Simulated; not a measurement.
# Y2Pd4, a composed functional: a self-consistent calculation at fixed positions

Program: an electronic-structure code (development build), plane waves with its own PAW datasets. The cell is a known structure type with other elements put in, then strained and with its atoms displaced. It was generated, and needn't be a real material.

## Input

Lengths are in Å, energies in eV and positions fractional. Keys for the starting density, mixing and convergence are left out.

```yaml
crystal:
  lattice:
    - [0.033758, 3.74538, 3.876841]
    - [3.817765, 0.025882, 3.884717]
    - [3.704304, 3.639795, 0.139342]
  atoms:
    - { symbol: "Y", position: [0.999267, 0.997776, 0.012363] }
    - { symbol: "Y", position: [0.279162, 0.230281, 0.245372] }
    - { symbol: Pd, position: [0.638746, 0.636393, 0.588631] }
    - { symbol: Pd, position: [0.147508, 0.608504, 0.634853] }
    - { symbol: Pd, position: [0.64215, 0.583575, 0.170567] }
    - { symbol: Pd, position: [0.62107, 0.112217, 0.601021] }
kpoints:
  mp_grid: { grid: [4, 4, 4], shift: [0.0, 0.0, 0.5] }
magnetization:
  spin_polarized: false
scf:
  occupations: { method: fermi_dirac, width: 0.0859 }
  lower_state_search: "off"
hamiltonian:
  pseudopotentials: { kind: paw }
  xc: { exchange: r2scan, correlation: pbesol }
basis:
  ecutwfc: 500
```

## Result

- Free energy: -35712.3598 eV per cell, -5952.0600 eV per atom (its zero depends on the PAW datasets)
- Energy extrapolated to zero smearing: -35712.3252 eV per cell
- Valence electrons: 94
- k-points at the start of the run: 32
- Spin: not polarised

Electrons near each atom are the smooth valence density's integral over a sphere (radii in Å: Y 1.40, Pd 1.40). The spheres may overlap, only waves up to 11 Å⁻¹ are summed, and the values aren't ionic charges.

| Atom | Electrons |
|---|---|
| Y 1 | 8.94 |
| Y 2 | 8.96 |
| Pd 3 | 17.68 |
| Pd 4 | 17.58 |
| Pd 5 | 17.77 |
| Pd 6 | 17.67 |

Long-wave Fourier components of the smooth valence density, as its integral over the cell times exp(-iG·r), in electrons:

| h k l | d, Å | Re | Im |
|---|---|---|---|
| 1 1 1 | 4.396 | -13.1 | -12.8 |
| 0 1 0 | 4.357 | -14.1 | 10.9 |
| 1 0 0 | 4.348 | -14.3 | 13.7 |
| 0 0 1 | 4.186 | -19.0 | 6.53 |
| 1 1 0 | 3.807 | -1.03 | 0.77 |
| 0 1 1 | 3.741 | -0.06 | -1.60 |
| 1 0 1 | 3.677 | 12.2 | -0.43 |
| 1 2 1 | 2.723 | 9.71 | -1.92 |
| 2 1 1 | 2.693 | 8.53 | 1.92 |
| 1 -1 0 | 2.653 | 8.30 | -2.19 |
| 1 0 -1 | 2.617 | 8.18 | -6.07 |
| 0 1 -1 | 2.599 | 9.52 | -5.14 |
| 1 1 2 | 2.594 | 8.93 | 2.93 |
| 2 2 1 | 2.329 | 16.5 | -15.6 |

This state isn't known to be the ground state.
